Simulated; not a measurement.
# Ag2As4Ce2, PBE: a self-consistent calculation at fixed positions

Program: an electronic-structure code (development build), plane waves with its own PAW datasets. The cell is strained, with displaced atoms. It was generated, and needn't be a real material.

## Input

Lengths are in Å, energies in eV and positions fractional. Keys for the starting density, mixing and convergence are left out.

```yaml
crystal:
  lattice:
    - [4.151451, 0.072151, -0.084767]
    - [0.072151, 4.231536, -0.002657]
    - [-0.218819, -0.006858, 10.540757]
  atoms:
    - { symbol: Ag, position: [0.738961, 0.267309, 0.01589] }
    - { symbol: Ag, position: [0.245056, 0.732274, 0.012147] }
    - { symbol: As, position: [0.232769, 0.243392, 0.180142] }
    - { symbol: As, position: [0.742802, 0.738426, 0.826038] }
    - { symbol: Ce, position: [0.231474, 0.241528, 0.736893] }
    - { symbol: Ce, position: [0.724154, 0.755169, 0.271977] }
    - { symbol: As, position: [0.739688, 0.276059, 0.494462] }
    - { symbol: As, position: [0.220959, 0.747042, 0.498391] }
kpoints:
  mp_grid: { grid: [4, 4, 2], shift: [0.0, 0.0, 0.0] }
magnetization:
  spin_polarized: false
scf:
  occupations: { method: fermi_dirac }
  lower_state_search: "off"
hamiltonian:
  pseudopotentials: { kind: paw }
  xc: pbe
basis:
  ecutwfc: 420
```

## Result

- Free energy: -47762.8089 eV per cell, -5970.3511 eV per atom (its zero depends on the PAW datasets)
- Energy extrapolated to zero smearing: -47762.5940 eV per cell
- Valence electrons: 122
- k-points at the start of the run: 20
- Spin: not polarised

Electrons near each atom are the smooth valence density's integral over a sphere (radii in Å: Ag 1.40, As 1.40, Ce 1.40). The spheres may overlap, only waves up to 11 Å⁻¹ are summed, and the values aren't ionic charges.

| Atom | Electrons |
|---|---|
| Ag 1 | 18.10 |
| Ag 2 | 18.08 |
| As 3 | 14.12 |
| As 4 | 14.03 |
| Ce 5 | 9.25 |
| Ce 6 | 9.30 |
| As 7 | 13.86 |
| As 8 | 13.86 |

Long-wave Fourier components of the smooth valence density, as its integral over the cell times exp(-iG·r), in electrons:

| h k l | d, Å | Re | Im |
|---|---|---|---|
| 0 0 1 | 10.534 | 17.9 | -4.05 |
| 0 0 2 | 5.267 | 25.9 | -3.05 |
| 0 1 0 | 4.230 | -5.31 | 0.18 |
| 1 0 0 | 4.147 | 1.23 | 0.19 |
| 0 1 -1 | 3.925 | 7.21 | 0.61 |
| 0 1 1 | 3.925 | -9.95 | -0.81 |
| 1 0 -1 | 3.914 | 5.86 | -0.42 |
| 1 0 1 | 3.806 | -9.09 | 0.10 |
| 0 0 3 | 3.511 | -12.9 | -7.84 |
| 1 0 -2 | 3.325 | 19.7 | 2.28 |
| 0 1 -2 | 3.298 | 14.2 | 1.65 |
| 0 1 2 | 3.298 | -24.4 | 0.47 |
| 1 0 2 | 3.195 | -18.1 | -0.69 |
| 1 1 0 | 3.013 | 16.1 | -1.76 |

This state isn't known to be the ground state.
